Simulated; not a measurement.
# BaPr2RuO5, PBE: a self-consistent calculation at fixed positions

Program: an electronic-structure code (development build), plane waves with its own PAW datasets. The cell is a known structure type with other elements put in, then strained and with its atoms displaced. It was generated, and needn't be a real material.

## Input

Lengths are in Å, energies in eV and positions fractional. Keys for the starting density, mixing and convergence are left out.

```yaml
crystal:
  lattice:
    - [0.011643, 5.694601, 0.119537]
    - [3.811816, 0.00764, 0.030719]
    - [1.866448, 2.735494, -5.604699]
  atoms:
    - { symbol: Ba, position: [0.503008, 0.495579, 0.99043] }
    - { symbol: Pr, position: [0.196855, 0.702643, 0.583201] }
    - { symbol: Pr, position: [0.7989, 0.310276, 0.411715] }
    - { symbol: Ru, position: [0.005917, 0.99134, 0.998142] }
    - { symbol: O, position: [0.387321, 0.146661, 0.705981] }
    - { symbol: O, position: [0.911025, 0.137358, 0.700863] }
    - { symbol: O, position: [0.614867, 0.846802, 0.292896] }
    - { symbol: O, position: [0.093822, 0.843048, 0.293775] }
    - { symbol: O, position: [0.996339, 0.502041, 0.996303] }
kpoints:
  mp_grid: { grid: [4, 5, 3], shift: [0.0, 0.5, 0.5] }
magnetization:
  spin_polarized: false
scf:
  occupations: { method: fermi_dirac }
  lower_state_search: "off"
hamiltonian:
  pseudopotentials: { kind: paw }
  xc: pbe
basis:
  ecutwfc: 420
```

## Result

- Free energy: -28542.6461 eV per cell, -3171.4051 eV per atom (its zero depends on the PAW datasets)
- Energy extrapolated to zero smearing: -28542.2783 eV per cell
- Valence electrons: 82
- k-points at the start of the run: 31
- Spin: not polarised

Electrons near each atom are the smooth valence density's integral over a sphere (radii in Å: Ba 1.40, Pr 1.40, Ru 1.40, O 0.95). The spheres may overlap, only waves up to 11 Å⁻¹ are summed, and the values aren't ionic charges.

| Atom | Electrons |
|---|---|
| Ba 1 | 7.44 |
| Pr 2 | 10.76 |
| Pr 3 | 10.75 |
| Ru 4 | 15.80 |
| O 5 | 5.67 |
| O 6 | 5.73 |
| O 7 | 5.67 |
| O 8 | 5.73 |
| O 9 | 5.90 |

Long-wave Fourier components of the smooth valence density, as its integral over the cell times exp(-iG·r), in electrons:

| h k l | d, Å | Re | Im |
|---|---|---|---|
| 0 0 1 | 5.676 | 2.98 | 0.38 |
| 1 0 0 | 5.174 | 18.9 | -0.24 |
| 1 0 1 | 5.005 | 16.9 | -0.27 |
| 0 1 0 | 3.631 | 8.61 | 1.22 |
| 0 1 1 | 3.596 | 10.7 | 0.95 |
| 1 0 -1 | 3.213 | 0.18 | -0.22 |
| 1 1 1 | 3.172 | -1.99 | 0.57 |
| 1 -1 0 | 3.162 | -1.59 | -1.99 |
| 1 0 2 | 3.093 | 1.92 | -0.63 |
| 2 0 1 | 2.845 | 9.68 | 0.45 |
| 0 0 2 | 2.838 | 6.85 | 0.64 |
| 1 1 0 | 2.813 | 15.6 | 0.17 |
| 1 -1 -1 | 2.773 | 15.8 | -1.45 |
| 1 -1 1 | 2.751 | 15.6 | -0.04 |

This state isn't known to be the ground state.
